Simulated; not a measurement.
# Bi2O4ClPr, PBE +U: a self-consistent calculation at fixed positions

Program: an electronic-structure code (development build), plane waves with its own PAW datasets. The cell is a known structure type with other elements put in, at an estimated volume. It was generated, and needn't be a real material.

## Input

Lengths are in Å, energies in eV and positions fractional. Keys for the starting density, mixing and convergence are left out.

```yaml
crystal:
  lattice:
    - [3.8906173, 0.0, 0.0]
    - [0.0, 3.8906173, 0.0]
    - [0.0, 0.0, 8.95559816]
  atoms:
    - { symbol: Bi, position: [0.5, 0.5, 0.7172] }
    - { symbol: Bi, position: [0.5, 0.5, 0.2828] }
    - { symbol: O, position: [0.5, 0.0, 0.842] }
    - { symbol: O, position: [0.0, 0.5, 0.842] }
    - { symbol: O, position: [0.5, 0.0, 0.158] }
    - { symbol: O, position: [0.0, 0.5, 0.158] }
    - { symbol: Cl, position: [0.0, 0.0, 0.5] }
    - { symbol: Pr, position: [0.0, 0.0, 0.0], spin: 2.0 }
kpoints:
  mp_grid: { grid: [5, 5, 2], shift: [0.5, 0.5, 0.5] }
magnetization:
  spin_polarized: true
scf:
  occupations: { method: fermi_dirac }
hamiltonian:
  pseudopotentials: { kind: paw }
  xc: pbe
  hubbard: { projectors: atomic, sites: [{ species: Pr, l: f, u_eff: 3.66 }] }
basis:
  ecutwfc: 420
```

## Result

- Free energy: -35081.7505 eV per cell, -4385.2188 eV per atom (its zero depends on the PAW datasets)
- Energy extrapolated to zero smearing: -35081.7497 eV per cell
- Valence electrons: 74
- k-points at the start of the run: 25 (the crystal's symmetry wasn't imposed)
- Spin: collinear
- Total spin moment of the cell: about 2.0 μB

Electrons near each atom are the smooth valence density's integral over a sphere (radii in Å: Bi 1.40, O 0.95, Cl 1.28, Pr 1.40). The spheres may overlap, only waves up to 11 Å⁻¹ are summed, and the values aren't ionic charges. The spin moments are the program's own, from other spheres that don't overlap.

| Atom | Electrons | Spin moment, μB |
|---|---|---|
| Bi 1 | 12.72 | 0.00 |
| Bi 2 | 12.72 | 0.00 |
| O 3 | 5.71 | -0.01 |
| O 4 | 5.71 | -0.01 |
| O 5 | 5.71 | -0.01 |
| O 6 | 5.71 | -0.01 |
| Cl 7 | 6.19 | 0.00 |
| Pr 8 | 10.53 | 1.90 |

Eigenvalues of the Hubbard occupation matrices (spin up; spin down):

- Pr 8 4f: 0.02 0.02 0.02 0.02 0.06 1.00 1.00; 0.01 0.01 0.01 0.02 0.02 0.02 0.06

Long-wave Fourier components of the smooth valence density, as its integral over the cell times exp(-iG·r), in electrons:

| h k l | d, Å | Re | Im |
|---|---|---|---|
| 0 0 1 | 8.956 | 12.3 | 0.00 |
| 0 0 2 | 4.478 | -14.5 | 0.00 |
| 0 1 0 | 3.891 | -7.13 | 0.00 |
| 1 0 0 | 3.891 | -7.13 | 0.00 |
| 0 1 1 | 3.568 | 6.55 | 0.00 |
| 0 1 -1 | 3.568 | 6.55 | 0.00 |
| 1 0 1 | 3.568 | 6.55 | 0.00 |
| 1 0 -1 | 3.568 | 6.55 | 0.00 |
| 0 0 3 | 2.985 | -6.65 | 0.00 |
| 0 1 2 | 2.937 | 22.9 | 0.00 |
| 0 1 -2 | 2.937 | 22.9 | 0.00 |
| 1 0 2 | 2.937 | 22.9 | 0.00 |
| 1 0 -2 | 2.937 | 22.9 | 0.00 |
| 1 1 0 | 2.751 | 5.20 | 0.00 |

This state isn't known to be the ground state. An open f shell has many self-consistent states, and a run often ends in a higher one.
